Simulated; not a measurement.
# La4Sb4Au4, r2SCAN: a self-consistent calculation at fixed positions

Program: an electronic-structure code (development build), plane waves with its own PAW datasets. The cell is a slab in vacuum. It was generated, and needn't be a real material.

## Input

Lengths are in Å, energies in eV and positions fractional. Keys for the starting density, mixing and convergence are left out.

```yaml
crystal:
  lattice:
    - [16.569727, 0.0, 0.0]
    - [-0.000663, 4.647204, 0.0]
    - [0.0, 0.0, 15.645532]
  atoms:
    - { symbol: La, position: [0.003684, 0.427757, 0.22021] }
    - { symbol: La, position: [0.502749, 0.410455, 0.21126] }
    - { symbol: Sb, position: [0.113117, 0.398076, 0.038858] }
    - { symbol: Sb, position: [0.61774, 0.906899, 0.12432] }
    - { symbol: Sb, position: [0.384999, 0.419143, 0.04195] }
    - { symbol: Sb, position: [0.892026, 0.920444, 0.134461] }
    - { symbol: Au, position: [0.661199, 0.418117, 0.043144] }
    - { symbol: Au, position: [0.158414, 0.91026, 0.121363] }
    - { symbol: Au, position: [0.838361, 0.420498, 0.03965] }
    - { symbol: Au, position: [0.348033, 0.898606, 0.125507] }
    - { symbol: La, position: [0.251786, 0.415459, 0.216117] }
    - { symbol: La, position: [0.753391, 0.406362, 0.210281] }
kpoints:
  mp_grid: { grid: [1, 4, 1], shift: [0.5, 0.5, 0.0] }
magnetization:
  spin_polarized: false
scf:
  occupations: { method: fermi_dirac, width: 0.0183 }
  lower_state_search: "off"
hamiltonian:
  pseudopotentials: { kind: paw }
  xc: r2scan
basis:
  ecutwfc: 500
```

## Result

- Free energy: -103708.9026 eV per cell, -8642.4086 eV per atom (its zero depends on the PAW datasets)
- Energy extrapolated to zero smearing: -103708.8895 eV per cell
- Valence electrons: 180
- k-points at the start of the run: 2
- Spin: not polarised

Electrons near each atom are the smooth valence density's integral over a sphere (radii in Å: La 1.40, Sb 1.40, Au 1.40). The spheres may overlap, only waves up to 11 Å⁻¹ are summed, and the values aren't ionic charges.

| Atom | Electrons |
|---|---|
| La 1 | 8.11 |
| La 2 | 8.11 |
| Sb 3 | 13.01 |
| Sb 4 | 13.14 |
| Sb 5 | 13.05 |
| Sb 6 | 13.09 |
| Au 7 | 17.80 |
| Au 8 | 17.83 |
| Au 9 | 17.74 |
| Au 10 | 17.86 |
| La 11 | 8.12 |
| La 12 | 8.11 |

Long-wave Fourier components of the smooth valence density, as its integral over the cell times exp(-iG·r), in electrons:

| h k l | d, Å | Re | Im |
|---|---|---|---|
| 1 0 0 | 16.570 | 0.15 | 0.54 |
| 0 0 1 | 15.646 | 121 | -105 |
| 1 0 1 | 11.376 | -5.25 | 3.21 |
| 1 0 -1 | 11.376 | 3.85 | 3.43 |
| 2 0 0 | 8.285 | -20.9 | 0.18 |
| 0 0 2 | 7.823 | 20.9 | -110 |
| 2 0 1 | 7.322 | -17.2 | 8.22 |
| 2 0 -1 | 7.322 | -19.0 | -9.61 |
| 1 0 2 | 7.074 | -5.50 | 10.6 |
| 1 0 -2 | 7.074 | 3.73 | 7.35 |
| 2 0 2 | 5.688 | -10.4 | 12.2 |
| 2 0 -2 | 5.688 | -10.5 | -16.5 |
| 3 0 0 | 5.523 | 1.60 | -3.67 |
| 0 0 3 | 5.215 | -19.5 | -55.5 |

This state isn't known to be the ground state.
